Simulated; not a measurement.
# Cs2PdC2, r2SCAN: a self-consistent calculation at fixed positions

Program: an electronic-structure code (development build), plane waves with its own PAW datasets. The cell is disordered. It was generated, and needn't be a real material.

## Input

Lengths are in Å, energies in eV and positions fractional. Keys for the starting density, mixing and convergence are left out.

```yaml
crystal:
  lattice:
    - [5.632408, -0.537169, 0.11513]
    - [-0.851592, 5.407574, 0.90299]
    - [-0.45655, -0.42755, 5.162146]
  atoms:
    - { symbol: Cs, position: [0.370626, 0.067617, 0.928692] }
    - { symbol: Cs, position: [0.941874, 0.320921, 0.391353] }
    - { symbol: Pd, position: [0.625572, 0.704661, 0.600083] }
    - { symbol: C, position: [0.996585, 0.592871, 0.867065] }
    - { symbol: C, position: [0.543315, 0.620965, 0.159358] }
kpoints:
  mp_grid: { grid: [4, 4, 4], shift: [0.5, 0.0, 0.5] }
magnetization:
  spin_polarized: false
scf:
  occupations: { method: fermi_dirac, width: 0.0356 }
  lower_state_search: "off"
hamiltonian:
  pseudopotentials: { kind: paw }
  xc: r2scan
basis:
  ecutwfc: 500
```

## Result

- Free energy: -18850.1408 eV per cell, -3770.0282 eV per atom (its zero depends on the PAW datasets)
- Energy extrapolated to zero smearing: -18850.1279 eV per cell
- Valence electrons: 44
- k-points at the start of the run: 32
- Spin: not polarised

Electrons near each atom are the smooth valence density's integral over a sphere (radii in Å: Cs 1.40, Pd 1.40, C 1.06). The spheres may overlap, only waves up to 11 Å⁻¹ are summed, and the values aren't ionic charges.

| Atom | Electrons |
|---|---|
| Cs 1 | 6.69 |
| Cs 2 | 6.70 |
| Pd 3 | 16.99 |
| C 4 | 3.07 |
| C 5 | 3.08 |

Long-wave Fourier components of the smooth valence density, as its integral over the cell times exp(-iG·r), in electrons:

| h k l | d, Å | Re | Im |
|---|---|---|---|
| 1 0 0 | 5.487 | -9.34 | 9.91 |
| 0 1 0 | 5.365 | -6.91 | 11.3 |
| 0 0 1 | 5.173 | -7.58 | 7.58 |
| 1 -1 0 | 4.394 | 7.62 | 5.36 |
| 0 1 1 | 3.889 | -3.46 | -6.41 |
| 1 0 -1 | 3.837 | 4.90 | -6.44 |
| 1 0 1 | 3.695 | -0.33 | -16.3 |
| 0 1 -1 | 3.578 | 13.5 | -7.41 |
| 1 -1 -1 | 3.524 | -10.3 | -15.2 |
| 1 1 0 | 3.448 | -10.9 | -17.2 |
| 1 -1 1 | 3.197 | -6.59 | -5.60 |
| 1 1 1 | 2.909 | 3.87 | 2.63 |
| 1 1 -1 | 2.830 | -0.50 | 15.0 |
| 2 0 0 | 2.744 | 5.24 | -7.65 |

This state isn't known to be the ground state.
